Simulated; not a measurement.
# S2CuSc, B3LYP: a self-consistent calculation at fixed positions

Program: an electronic-structure code (development build), plane waves with its own PAW datasets. The cell matches entry 1527295 of the Crystallography Open Database, at 0.991 times its volume per atom.

## Input

Lengths are in Å, energies in eV and positions fractional. Keys for the starting density, mixing and convergence are left out.

```yaml
crystal:
  lattice:
    - [1.860865, 3.22311, 0.0]
    - [-1.860865, 3.22311, 0.0]
    - [0.0, 0.0, 6.079101]
  atoms:
    - { symbol: S, position: [0.3333, 0.3334, 0.776] }
    - { symbol: S, position: [0.6667, 0.6666, 0.2542] }
    - { symbol: Cu, position: [0.3333, 0.3334, 0.4126], spin: 1.0 }
    - { symbol: Sc, position: [0.0, 0.0, 0.0] }
kpoints:
  mp_grid: { grid: [3, 3, 2], shift: [0, 0, 0] }
magnetization:
  spin_polarized: true
scf:
  occupations: { method: methfessel_paxton, width: 0.0188 }
hamiltonian:
  pseudopotentials: { kind: paw }
  xc: b3lyp
basis:
  ecutwfc: 420
```

## Result

The hybrid ran on the mesh above. Its free energy and density were then corrected to a 6×6×3 mesh, by adding the change that a BLYP run showed between the two meshes.

- Free energy: -10593.2908 eV per cell, -2648.3227 eV per atom (its zero depends on the PAW datasets)
- Valence electrons: 42
- k-points at the start of the run: 8
- Spin: collinear, with every site's spin moment under 0.01 μB

Electrons near each atom are the smooth valence density's integral over a sphere (radii in Å: S 1.32, Cu 1.40, Sc 1.40). The spheres may overlap, only waves up to 11 Å⁻¹ are summed, and the values aren't ionic charges.

| Atom | Electrons |
|---|---|
| S 1 | 5.56 |
| S 2 | 5.57 |
| Cu 3 | 18.79 |
| Sc 4 | 9.53 |

Long-wave Fourier components of the smooth valence density, as its integral over the cell times exp(-iG·r), in electrons:

| h k l | d, Å | Re | Im |
|---|---|---|---|
| 0 0 1 | 6.079 | -5.16 | -9.19 |
| 0 1 0 | 3.223 | -3.96 | -13.0 |
| 1 1 0 | 3.223 | -3.95 | 13.0 |
| 1 0 0 | 3.223 | -3.95 | -13.0 |
| 0 0 2 | 3.040 | 7.70 | 14.1 |
| 0 1 1 | 2.848 | 9.61 | 13.9 |
| 0 1 -1 | 2.848 | 14.1 | 6.38 |
| 1 0 1 | 2.848 | 9.60 | 13.9 |
| 1 0 -1 | 2.848 | 14.1 | 6.39 |
| 1 1 1 | 2.848 | 14.1 | -6.39 |
| 1 1 -1 | 2.848 | 9.60 | -13.9 |
| 0 1 2 | 2.211 | 13.0 | -10.7 |
| 0 1 -2 | 2.211 | -6.90 | 0.81 |
| 1 0 2 | 2.211 | 13.0 | -10.7 |

This state isn't known to be the ground state.
